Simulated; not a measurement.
# SmAl2Si2, r2SCAN: a self-consistent calculation at fixed positions

Program: an electronic-structure code (development build), plane waves with its own PAW datasets. The cell is a slab in vacuum. It was generated, and needn't be a real material.

## Input

Lengths are in Å, energies in eV and positions fractional. Keys for the starting density, mixing and convergence are left out.

```yaml
crystal:
  lattice:
    - [4.334977, 0.0, 0.0]
    - [-0.073771, -6.861011, 0.0]
    - [0.0, 0.0, 19.44141852]
  atoms:
    - { symbol: Sm, position: [0.751133, 0.005112, 0.50002227] }
    - { symbol: Al, position: [0.258494, 0.362491, 0.56278911] }
    - { symbol: Al, position: [0.251913, 0.653917, 0.4372109] }
    - { symbol: Si, position: [0.255763, 0.731251, 0.55995956] }
    - { symbol: Si, position: [0.243268, 0.261982, 0.4400128] }
kpoints:
  mp_grid: { grid: [4, 3, 1], shift: [0.5, 0.5, 0.0] }
magnetization:
  spin_polarized: false
scf:
  occupations: { method: fermi_dirac, width: 0.0126 }
hamiltonian:
  pseudopotentials: { kind: paw }
  xc: r2scan
efield:
  axis: 3
  dipole_correction: true
basis:
  ecutwfc: 500
```

## Result

- Free energy: -10607.7824 eV per cell, -2121.5565 eV per atom (its zero depends on the PAW datasets)
- Energy extrapolated to zero smearing: -10607.7785 eV per cell
- Valence electrons: 30
- k-points at the start of the run: 6
- Spin: not polarised

Electrons near each atom are the smooth valence density's integral over a sphere (radii in Å: Sm 1.40, Al 1.40, Si 1.40). The spheres may overlap, only waves up to 11 Å⁻¹ are summed, and the values aren't ionic charges.

| Atom | Electrons |
|---|---|
| Sm 1 | 13.62 |
| Al 2 | 1.85 |
| Al 3 | 1.81 |
| Si 4 | 3.11 |
| Si 5 | 3.06 |

Long-wave Fourier components of the smooth valence density, as the integral over the cell of the density times exp(-iG·r), in electrons:

| h k l | d, Å | Re | Im |
|---|---|---|---|
| 0 0 1 | 19.441 | -28.2 | 0.00 |
| 0 0 2 | 9.721 | 23.6 | 0.00 |
| 0 1 0 | 6.861 | 10.5 | -0.30 |
| 0 0 3 | 6.481 | -17.9 | 0.00 |
| 0 1 1 | 6.470 | -11.7 | 0.21 |
| 0 1 -1 | 6.470 | -9.46 | 0.42 |
| 0 1 2 | 5.605 | 12.8 | -0.16 |
| 0 1 -2 | 5.605 | 8.88 | -0.53 |
| 0 0 4 | 4.860 | 12.7 | -0.01 |
| 0 1 3 | 4.711 | -13.3 | 0.16 |
| 0 1 -3 | 4.711 | -8.61 | 0.57 |
| 1 0 0 | 4.335 | 0.01 | 4.21 |
| 1 0 1 | 4.231 | 0.00 | -4.89 |
| 1 0 -1 | 4.231 | -0.02 | -4.70 |

This state isn't known to be the ground state. Spin polarisation was switched off, and a magnetic state may lie much lower.
